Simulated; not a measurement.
# Re2Ga2Si2, r2SCAN: a self-consistent calculation at fixed positions

Program: an electronic-structure code (development build), plane waves with its own PAW datasets. The cell is strained, with displaced atoms. It was generated, and needn't be a real material.

## Input

Lengths are in Å, energies in eV and positions fractional. Keys for the starting density, mixing and convergence are left out.

```yaml
crystal:
  lattice:
    - [3.193509, 0.008765, -0.012553]
    - [0.008765, 3.201167, 0.000882]
    - [-0.031652, 0.002224, 8.126199]
  atoms:
    - { symbol: Re, position: [0.705982, 0.823988, 0.716283] }
    - { symbol: Re, position: [0.263131, 0.222547, 0.305001] }
    - { symbol: Ga, position: [0.282332, 0.402919, 0.916436] }
    - { symbol: Ga, position: [0.692799, 0.836677, 0.102312] }
    - { symbol: Si, position: [0.838, 0.769084, 0.477735] }
    - { symbol: Si, position: [0.187634, 0.131003, 0.564434] }
kpoints:
  mp_grid: { grid: [6, 6, 3], shift: [0.5, 0.5, 0.5] }
magnetization:
  spin_polarized: false
scf:
  occupations: { method: fermi_dirac }
  lower_state_search: "off"
hamiltonian:
  pseudopotentials: { kind: paw }
  xc: r2scan
basis:
  ecutwfc: 500
```

## Result

- Free energy: -30613.1636 eV per cell, -5102.1939 eV per atom (its zero depends on the PAW datasets)
- Energy extrapolated to zero smearing: -30613.1439 eV per cell
- Valence electrons: 64
- k-points at the start of the run: 54
- Spin: not polarised

Electrons near each atom are the smooth valence density's integral over a sphere (radii in Å: Re 1.40, Ga 1.40, Si 1.40). The spheres may overlap, only waves up to 11 Å⁻¹ are summed, and the values aren't ionic charges.

| Atom | Electrons |
|---|---|
| Re 1 | 14.47 |
| Re 2 | 14.01 |
| Ga 3 | 12.25 |
| Ga 4 | 12.27 |
| Si 5 | 5.36 |
| Si 6 | 5.44 |

Long-wave Fourier components of the smooth valence density, as its integral over the cell times exp(-iG·r), in electrons:

| h k l | d, Å | Re | Im |
|---|---|---|---|
| 0 0 1 | 8.126 | 6.31 | 0.17 |
| 0 0 2 | 4.063 | -6.44 | 0.48 |
| 0 1 0 | 3.201 | 3.94 | 2.22 |
| 1 0 0 | 3.193 | -7.12 | -0.75 |
| 1 0 -1 | 2.980 | 1.05 | 0.72 |
| 0 1 1 | 2.979 | -12.1 | -1.42 |
| 0 1 -1 | 2.978 | 2.27 | 6.52 |
| 1 0 1 | 2.964 | -9.86 | -0.28 |
| 0 0 3 | 2.709 | 6.70 | -1.20 |
| 1 0 -2 | 2.520 | -19.9 | -4.22 |
| 0 1 2 | 2.515 | 11.8 | -11.2 |
| 0 1 -2 | 2.514 | -22.5 | 10.3 |
| 1 0 2 | 2.501 | 21.6 | -0.88 |
| 1 1 0 | 2.267 | -22.0 | 8.84 |

This state isn't known to be the ground state.
